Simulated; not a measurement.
# Bi4Ce2Au2, PBE: a self-consistent calculation at fixed positions

Program: an electronic-structure code (development build), plane waves with its own PAW datasets. The cell matches entry 1561798 of the Crystallography Open Database, at 1.023 times its volume per atom.

## Input

Lengths are in Å, energies in eV and positions fractional. Keys for the starting density, mixing and convergence are left out.

```yaml
crystal:
  lattice:
    - [4.653472, 0.0, 0.0]
    - [0.0, 4.653472, 0.0]
    - [0.0, 0.0, 9.992018]
  atoms:
    - { symbol: Bi, position: [0.25, 0.25, 0.8189] }
    - { symbol: Bi, position: [0.75, 0.75, 0.1811] }
    - { symbol: Ce, position: [0.75, 0.75, 0.7615] }
    - { symbol: Ce, position: [0.25, 0.25, 0.2385] }
    - { symbol: Bi, position: [0.75, 0.25, 0.5] }
    - { symbol: Bi, position: [0.25, 0.75, 0.5] }
    - { symbol: Au, position: [0.75, 0.25, 0.0] }
    - { symbol: Au, position: [0.25, 0.75, 0.0] }
kpoints:
  mp_grid: { grid: [4, 4, 2], shift: [0.5, 0.5, 0.5] }
magnetization:
  spin_polarized: false
scf:
  occupations: { method: fermi_dirac }
  lower_state_search: "off"
hamiltonian:
  pseudopotentials: { kind: paw }
  xc: pbe
basis:
  ecutwfc: 420
```

## Result

- Free energy: -89040.6827 eV per cell, -11130.0853 eV per atom (its zero depends on the PAW datasets)
- Energy extrapolated to zero smearing: -89040.4753 eV per cell
- Valence electrons: 122
- k-points at the start of the run: 3
- Spin: not polarised

Electrons near each atom are the smooth valence density's integral over a sphere (radii in Å: Bi 1.40, Ce 1.40, Au 1.40). The spheres may overlap, only waves up to 11 Å⁻¹ are summed, and the values aren't ionic charges.

| Atom | Electrons |
|---|---|
| Bi 1 | 12.93 |
| Bi 2 | 12.93 |
| Ce 3 | 9.30 |
| Ce 4 | 9.30 |
| Bi 5 | 12.86 |
| Bi 6 | 12.86 |
| Au 7 | 17.86 |
| Au 8 | 17.86 |

Long-wave Fourier components of the smooth valence density, as the integral over the cell of the density times exp(-iG·r), in electrons:

| h k l | d, Å | Re | Im |
|---|---|---|---|
| 0 0 1 | 9.992 | 21.5 | 0.00 |
| 0 0 2 | 4.996 | 23.6 | 0.00 |
| 0 1 1 | 4.218 | 5.05 | 0.00 |
| 0 1 -1 | 4.218 | -5.05 | 0.00 |
| 1 0 1 | 4.218 | 5.05 | 0.00 |
| 1 0 -1 | 4.218 | -5.05 | 0.00 |
| 0 1 2 | 3.405 | 12.0 | 0.00 |
| 0 1 -2 | 3.405 | -12.0 | 0.00 |
| 1 0 2 | 3.405 | 12.0 | 0.00 |
| 1 0 -2 | 3.405 | -12.0 | 0.00 |
| 0 0 3 | 3.331 | -11.2 | 0.00 |
| 1 1 0 | 3.291 | 14.9 | 0.00 |
| 1 -1 0 | 3.291 | -14.9 | 0.00 |
| 1 1 1 | 3.125 | 0.20 | 0.00 |

This state isn't known to be the ground state. Spin polarisation was switched off, and a magnetic state may lie much lower.
